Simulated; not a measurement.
# Co2RbO6Na7, PBE: a self-consistent calculation at fixed positions

Program: an electronic-structure code (development build), plane waves with its own PAW datasets. The cell is strained, with displaced atoms. It was generated, and needn't be a real material.

## Input

Lengths are in Å, energies in eV and positions fractional. Keys for the starting density, mixing and convergence are left out.

```yaml
crystal:
  lattice:
    - [-0.029741, 4.452619, -0.039545]
    - [5.640763, -2.263169, -0.114448]
    - [0.467085, 0.095537, -10.898093]
  atoms:
    - { symbol: Co, position: [0.604384, 0.167064, 0.757356] }
    - { symbol: Co, position: [0.410603, 0.822602, 0.245182] }
    - { symbol: Rb, position: [0.002522, 0.997781, 0.000911] }
    - { symbol: O, position: [0.679752, 0.353, 0.607378] }
    - { symbol: O, position: [0.312615, 0.660302, 0.389438] }
    - { symbol: O, position: [0.33071, 0.630188, 0.100159] }
    - { symbol: O, position: [0.692472, 0.362992, 0.894091] }
    - { symbol: Na, position: [0.273073, 0.538917, 0.903334] }
    - { symbol: Na, position: [0.703557, 0.447212, 0.105051] }
    - { symbol: Na, position: [0.507726, 0.000686, 0.504823] }
    - { symbol: Na, position: [0.836694, 0.698445, 0.72754] }
    - { symbol: Na, position: [0.149928, 0.292431, 0.279178] }
    - { symbol: O, position: [0.398968, 0.826408, 0.734688] }
    - { symbol: O, position: [0.579779, 0.165445, 0.269005] }
    - { symbol: Na, position: [0.231434, 0.464536, 0.590991] }
    - { symbol: Na, position: [0.759257, 0.533264, 0.409478] }
kpoints:
  mp_grid: { grid: [5, 3, 2], shift: [0.5, 0.0, 0.0] }
magnetization:
  spin_polarized: false
scf:
  occupations: { method: gaussian, width: 0.2407 }
  lower_state_search: "off"
hamiltonian:
  pseudopotentials: { kind: paw }
  xc: pbe
basis:
  ecutwfc: 420
```

## Result

- Free energy: -27330.7765 eV per cell, -1708.1735 eV per atom (its zero depends on the PAW datasets)
- Energy extrapolated to zero smearing: -27330.4869 eV per cell
- Valence electrons: 142
- k-points at the start of the run: 16
- Spin: not polarised

Electrons near each atom are the smooth valence density's integral over a sphere (radii in Å: Co 1.39, Rb 1.40, O 0.95, Na 1.40). The spheres may overlap, only waves up to 11 Å⁻¹ are summed, and the values aren't ionic charges.

| Atom | Electrons |
|---|---|
| Co 1 | 16.88 |
| Co 2 | 17.05 |
| Rb 3 | 7.46 |
| O 4 | 5.60 |
| O 5 | 5.64 |
| O 6 | 5.54 |
| O 7 | 5.55 |
| Na 8 | 8.42 |
| Na 9 | 8.41 |
| Na 10 | 8.33 |
| Na 11 | 8.39 |
| Na 12 | 8.37 |
| O 13 | 5.55 |
| O 14 | 5.56 |
| Na 15 | 8.40 |
| Na 16 | 8.40 |

Long-wave Fourier components of the smooth valence density, as its integral over the cell times exp(-iG·r), in electrons:

| h k l | d, Å | Re | Im |
|---|---|---|---|
| 0 0 1 | 10.883 | -3.49 | 0.02 |
| 0 1 0 | 5.615 | -15.0 | -0.13 |
| 0 0 2 | 5.441 | -25.4 | 0.68 |
| 0 1 1 | 5.131 | 11.3 | 0.20 |
| 0 1 -1 | 4.859 | -12.9 | -0.54 |
| 1 -1 0 | 4.159 | -35.8 | 1.92 |
| 1 0 0 | 4.118 | -36.4 | 1.15 |
| 0 1 2 | 4.045 | -14.1 | -0.17 |
| 1 0 1 | 3.906 | -9.92 | 1.17 |
| 1 -1 -1 | 3.895 | -3.73 | 2.19 |
| 1 -1 1 | 3.875 | 23.5 | -1.60 |
| 1 0 -1 | 3.800 | 25.2 | -1.92 |
| 0 1 -2 | 3.783 | -15.1 | -0.93 |
| 0 0 3 | 3.627 | 3.33 | 0.42 |

This state isn't known to be the ground state.
